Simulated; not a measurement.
# KF6RhRb2O, r2SCAN: a self-consistent calculation at fixed positions

Program: an electronic-structure code (development build), plane waves with its own PAW datasets. The cell is a crystal's, with a point defect. It was generated, and needn't be a real material.

## Input

Lengths are in Å, energies in eV and positions fractional. Keys for the starting density, mixing and convergence are left out.

```yaml
crystal:
  lattice:
    - [0.03227, 4.317576, 4.293635]
    - [4.394852, 0.012845, 4.313061]
    - [4.58217, 4.524319, -0.174473]
  atoms:
    - { symbol: K, position: [0.513999, 0.483567, 0.497069] }
    - { symbol: F, position: [0.801999, 0.214686, 0.226615] }
    - { symbol: F, position: [0.226814, 0.793939, 0.223144] }
    - { symbol: F, position: [0.22674, 0.797928, 0.772745] }
    - { symbol: F, position: [0.775347, 0.226746, 0.774924] }
    - { symbol: F, position: [0.198333, 0.249634, 0.768885] }
    - { symbol: F, position: [0.76348, 0.776379, 0.207474] }
    - { symbol: Rh, position: [0.009422, 0.989424, 0.003736] }
    - { symbol: Rb, position: [0.247448, 0.240308, 0.266245] }
    - { symbol: Rb, position: [0.753133, 0.752294, 0.756901] }
    - { symbol: O, position: [0.711373, 0.930636, 0.038198] }
kpoints:
  mp_grid: { grid: [4, 4, 4], shift: [0.5, 0.5, 0.5] }
magnetization:
  spin_polarized: false
scf:
  occupations: { method: fermi_dirac }
  lower_state_search: "off"
hamiltonian:
  pseudopotentials: { kind: paw }
  xc: r2scan
basis:
  ecutwfc: 500
```

## Result

- Free energy: -19935.5689 eV per cell, -1812.3244 eV per atom (its zero depends on the PAW datasets)
- Energy extrapolated to zero smearing: -19935.4735 eV per cell
- Valence electrons: 92
- k-points at the start of the run: 32
- Spin: not polarised

Electrons near each atom are the smooth valence density's integral over a sphere (radii in Å: K 1.40, F 0.96, Rh 1.40, Rb 1.40, O 0.95). The spheres may overlap, only waves up to 11 Å⁻¹ are summed, and the values aren't ionic charges.

| Atom | Electrons |
|---|---|
| K 1 | 7.97 |
| F 2 | 6.74 |
| F 3 | 6.76 |
| F 4 | 6.77 |
| F 5 | 6.77 |
| F 6 | 6.74 |
| F 7 | 7.67 |
| Rh 8 | 17.02 |
| Rb 9 | 7.46 |
| Rb 10 | 7.51 |
| O 11 | 6.90 |

Long-wave Fourier components of the smooth valence density, as its integral over the cell times exp(-iG·r), in electrons:

| h k l | d, Å | Re | Im |
|---|---|---|---|
| 0 0 1 | 5.329 | 18.5 | -1.19 |
| 1 1 1 | 5.055 | 9.10 | 3.94 |
| 0 1 0 | 5.040 | 19.5 | 1.77 |
| 1 0 0 | 5.008 | 13.5 | 4.85 |
| 0 1 1 | 4.466 | 26.4 | 2.55 |
| 1 0 1 | 4.407 | 20.4 | 5.85 |
| 1 1 0 | 4.386 | 18.0 | 0.91 |
| 1 1 2 | 3.216 | 13.7 | 7.26 |
| 1 0 -1 | 3.183 | 13.7 | 3.96 |
| 0 1 -1 | 3.177 | 18.9 | 6.99 |
| 1 2 1 | 3.078 | 11.3 | 3.75 |
| 1 -1 0 | 3.064 | 15.4 | 3.90 |
| 2 1 1 | 3.044 | 10.9 | -8.43 |
| 0 1 2 | 2.760 | 8.24 | -0.15 |

This state isn't known to be the ground state.
